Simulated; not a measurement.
# Sm3NIn, PBE +U with spin-orbit coupling: a self-consistent calculation at fixed positions

Program: an electronic-structure code (development build), plane waves with its own PAW datasets. The cell is strained, with displaced atoms. It was generated, and needn't be a real material.

## Input

Lengths are in Å, energies in eV and positions fractional. Keys for the starting density, mixing and convergence are left out.

```yaml
crystal:
  lattice:
    - [4.981867, -0.017631, -0.08176]
    - [-0.017631, 4.956324, 0.011762]
    - [-0.08176, 0.011762, 4.886973]
  atoms:
    - { symbol: Sm, position: [0.483664, 0.490666, 0.015197] }
    - { symbol: Sm, position: [0.976878, 0.55809, 0.481489] }
    - { symbol: Sm, position: [0.526507, 0.028231, 0.510891] }
    - { symbol: "N", position: [0.500549, 0.501403, 0.50516] }
    - { symbol: In, position: [0.01836, 0.983041, 0.980228] }
kpoints:
  mp_grid: { grid: [4, 4, 4], shift: [0.5, 0.0, 0.0] }
magnetization:
  noncollinear: true
  spin_orbit: true
scf:
  occupations: { method: fermi_dirac }
hamiltonian:
  pseudopotentials: { kind: paw_fr }
  xc: pbe
  hubbard:
    projectors: all-electron-ortho-atomic
    sites: [{ species: Sm, l: f, u: 4.89, j: 0.47 }]
basis:
  ecutwfc: 420
```

## Result

- Free energy: -30737.4939 eV per cell, -6147.4988 eV per atom (its zero depends on the PAW datasets)
- Energy extrapolated to zero smearing: -30737.3813 eV per cell
- Valence electrons: 66
- k-points at the start of the run: 32
- Spin: spinor wavefunctions, with every site's spin moment under 0.01 μB

Electrons near each atom are the smooth valence density's integral over a sphere (radii in Å: Sm 1.40, N 1.02, In 1.40). The spheres may overlap, only waves up to 11 Å⁻¹ are summed, and the values aren't ionic charges.

| Atom | Electrons |
|---|---|
| Sm 1 | 13.88 |
| Sm 2 | 13.88 |
| Sm 3 | 13.88 |
| N 4 | 4.83 |
| In 5 | 11.54 |

Eigenvalues of the Hubbard occupation matrices (spin and orbital together):

- Sm 1 4f: 0.00 0.00 0.00 0.00 0.01 0.01 0.01 0.01 0.91 0.91 0.97 0.97 0.98 0.98
- Sm 2 4f: 0.00 0.00 0.00 0.00 0.01 0.01 0.01 0.01 0.93 0.93 0.97 0.97 0.97 0.97
- Sm 3 4f: 0.00 0.00 0.00 0.00 0.01 0.01 0.01 0.01 0.92 0.92 0.97 0.97 0.98 0.98

Long-wave Fourier components of the smooth valence density, as the integral over the cell of the density times exp(-iG·r), in electrons:

| h k l | d, Å | Re | Im |
|---|---|---|---|
| 1 0 0 | 4.980 | -6.38 | 1.40 |
| 0 1 0 | 4.956 | -5.82 | 2.66 |
| 0 0 1 | 4.885 | -6.40 | -0.32 |
| 1 0 -1 | 3.546 | 2.43 | -5.22 |
| 1 -1 0 | 3.525 | 3.59 | -6.47 |
| 1 1 0 | 3.501 | 3.21 | 7.02 |
| 0 1 1 | 3.487 | 2.28 | 2.16 |
| 0 1 -1 | 3.471 | 1.57 | -5.07 |
| 1 0 1 | 3.431 | 2.56 | -4.96 |
| 1 -1 -1 | 2.896 | 28.1 | 2.50 |
| 1 1 -1 | 2.873 | 27.9 | -3.94 |
| 1 -1 1 | 2.823 | 26.9 | 3.34 |
| 1 1 1 | 2.819 | 27.7 | -2.64 |
| 2 0 0 | 2.490 | 29.7 | -0.30 |

This state isn't known to be the ground state. An open f shell has many self-consistent states, and a run often ends in a higher one.
